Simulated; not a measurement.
# Ta5Sb4, PBE: a self-consistent calculation at fixed positions

Program: an electronic-structure code (development build), plane waves with its own PAW datasets. The cell is a known structure type with other elements put in, then strained and with its atoms displaced. It was generated, and needn't be a real material.

## Input

Lengths are in Å, energies in eV and positions fractional. Keys for the starting density, mixing and convergence are left out.

```yaml
crystal:
  lattice:
    - [-0.013302, -0.007487, 3.707744]
    - [5.2414, -5.268126, 1.845567]
    - [5.258809, 5.272233, -1.883566]
  atoms:
    - { symbol: Ta, position: [0.009363, 0.000476, 0.020648] }
    - { symbol: Sb, position: [0.269879, 0.804346, 0.33177] }
    - { symbol: Sb, position: [0.057891, 0.663649, 0.76448] }
    - { symbol: Sb, position: [0.700685, 0.242654, 0.669776] }
    - { symbol: Sb, position: [0.90136, 0.324409, 0.238278] }
    - { symbol: Ta, position: [0.378048, 0.921718, 0.70709] }
    - { symbol: Ta, position: [0.288474, 0.320235, 0.934946] }
    - { symbol: Ta, position: [0.614218, 0.083605, 0.335227] }
    - { symbol: Ta, position: [0.681341, 0.676724, 0.054748] }
kpoints:
  mp_grid: { grid: [5, 3, 3], shift: [0.5, 0.5, 0.0] }
magnetization:
  spin_polarized: false
scf:
  occupations: { method: fermi_dirac }
  lower_state_search: "off"
hamiltonian:
  pseudopotentials: { kind: paw }
  xc: pbe
basis:
  ecutwfc: 420
```

## Result

- Free energy: -75599.1173 eV per cell, -8399.9019 eV per atom (its zero depends on the PAW datasets)
- Energy extrapolated to zero smearing: -75599.0384 eV per cell
- Valence electrons: 125
- k-points at the start of the run: 23
- Spin: not polarised

Electrons near each atom are the smooth valence density's integral over a sphere (radii in Å: Ta 1.40, Sb 1.40). The spheres may overlap, only waves up to 11 Å⁻¹ are summed, and the values aren't ionic charges.

| Atom | Electrons |
|---|---|
| Ta 1 | 11.17 |
| Sb 2 | 13.37 |
| Sb 3 | 13.39 |
| Sb 4 | 13.30 |
| Sb 5 | 13.40 |
| Ta 6 | 11.12 |
| Ta 7 | 11.12 |
| Ta 8 | 11.29 |
| Ta 9 | 11.05 |

Long-wave Fourier components of the smooth valence density, as its integral over the cell times exp(-iG·r), in electrons:

| h k l | d, Å | Re | Im |
|---|---|---|---|
| 0 0 1 | 7.439 | 12.8 | 0.44 |
| 0 1 0 | 7.433 | 13.6 | -1.73 |
| 0 1 -1 | 5.266 | -5.33 | 6.15 |
| 0 1 1 | 5.250 | -11.1 | -2.52 |
| 0 0 2 | 3.720 | -22.5 | 2.22 |
| 0 2 0 | 3.717 | -22.8 | 4.25 |
| 1 0 -1 | 3.504 | 3.67 | -0.20 |
| 1 1 -1 | 3.502 | 7.72 | 2.00 |
| 1 0 0 | 3.493 | 4.36 | 0.61 |
| 1 1 0 | 3.488 | 10.0 | -2.64 |
| 0 1 -2 | 3.330 | 5.87 | -2.05 |
| 0 2 -1 | 3.329 | -3.19 | -0.16 |
| 0 1 2 | 3.322 | -3.51 | 2.45 |
| 0 2 1 | 3.321 | 10.1 | -2.72 |

This state isn't known to be the ground state.
